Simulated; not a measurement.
# Ni5La, PBE: a self-consistent calculation at fixed positions

Program: an electronic-structure code (development build), plane waves with its own PAW datasets. The cell is a known structure type with other elements put in, at an estimated volume. It was generated, and needn't be a real material.

## Input

Lengths are in Å, energies in eV and positions fractional. Keys for the starting density, mixing and convergence are left out.

```yaml
crystal:
  lattice:
    - [4.96204, 0.0, 0.0]
    - [-2.48102, 4.297256, 0.0]
    - [0.0, 0.0, 4.003577]
  atoms:
    - { symbol: Ni, position: [0.3333, 0.6667, 0.0] }
    - { symbol: Ni, position: [0.6666, 0.3333, 0.0] }
    - { symbol: La, position: [0.0, 0.0, 0.0] }
    - { symbol: Ni, position: [0.5, 0.0, 0.5] }
    - { symbol: Ni, position: [0.5, 0.5, 0.5] }
    - { symbol: Ni, position: [0.0, 0.5, 0.5] }
kpoints:
  mp_grid: { grid: [4, 4, 5], shift: [0.0, 0.0, 0.0] }
magnetization:
  spin_polarized: false
scf:
  occupations: { method: fermi_dirac }
  lower_state_search: "off"
hamiltonian:
  pseudopotentials: { kind: paw }
  xc: pbe
basis:
  ecutwfc: 420
```

## Result

- Free energy: -35450.4743 eV per cell, -5908.4124 eV per atom (its zero depends on the PAW datasets)
- Energy extrapolated to zero smearing: -35450.3525 eV per cell
- Valence electrons: 101
- k-points at the start of the run: 21
- Spin: not polarised

Electrons near each atom are the smooth valence density's integral over a sphere (radii in Å: Ni 1.38, La 1.40). The spheres may overlap, only waves up to 11 Å⁻¹ are summed, and the values aren't ionic charges.

| Atom | Electrons |
|---|---|
| Ni 1 | 17.86 |
| Ni 2 | 17.86 |
| La 3 | 8.35 |
| Ni 4 | 17.83 |
| Ni 5 | 17.83 |
| Ni 6 | 17.83 |

Long-wave Fourier components of the smooth valence density, as its integral over the cell times exp(-iG·r), in electrons:

| h k l | d, Å | Re | Im |
|---|---|---|---|
| 0 1 0 | 4.297 | -24.7 | 0.00 |
| 1 0 0 | 4.297 | -24.7 | 0.00 |
| 1 -1 0 | 4.297 | -24.7 | 0.00 |
| 0 0 1 | 4.004 | -9.14 | 0.00 |
| 0 1 1 | 2.929 | 3.86 | 0.00 |
| 0 1 -1 | 2.929 | 3.86 | 0.00 |
| 1 0 1 | 2.929 | 3.86 | 0.00 |
| 1 0 -1 | 2.929 | 3.86 | 0.00 |
| 1 -1 1 | 2.929 | 3.86 | 0.00 |
| 1 -1 -1 | 2.929 | 3.86 | 0.00 |
| 1 1 0 | 2.481 | 14.9 | 0.01 |
| 1 -2 0 | 2.481 | 14.9 | 0.01 |
| 2 -1 0 | 2.481 | 14.9 | 0.02 |
| 0 2 0 | 2.149 | 23.9 | 0.00 |

This state isn't known to be the ground state.
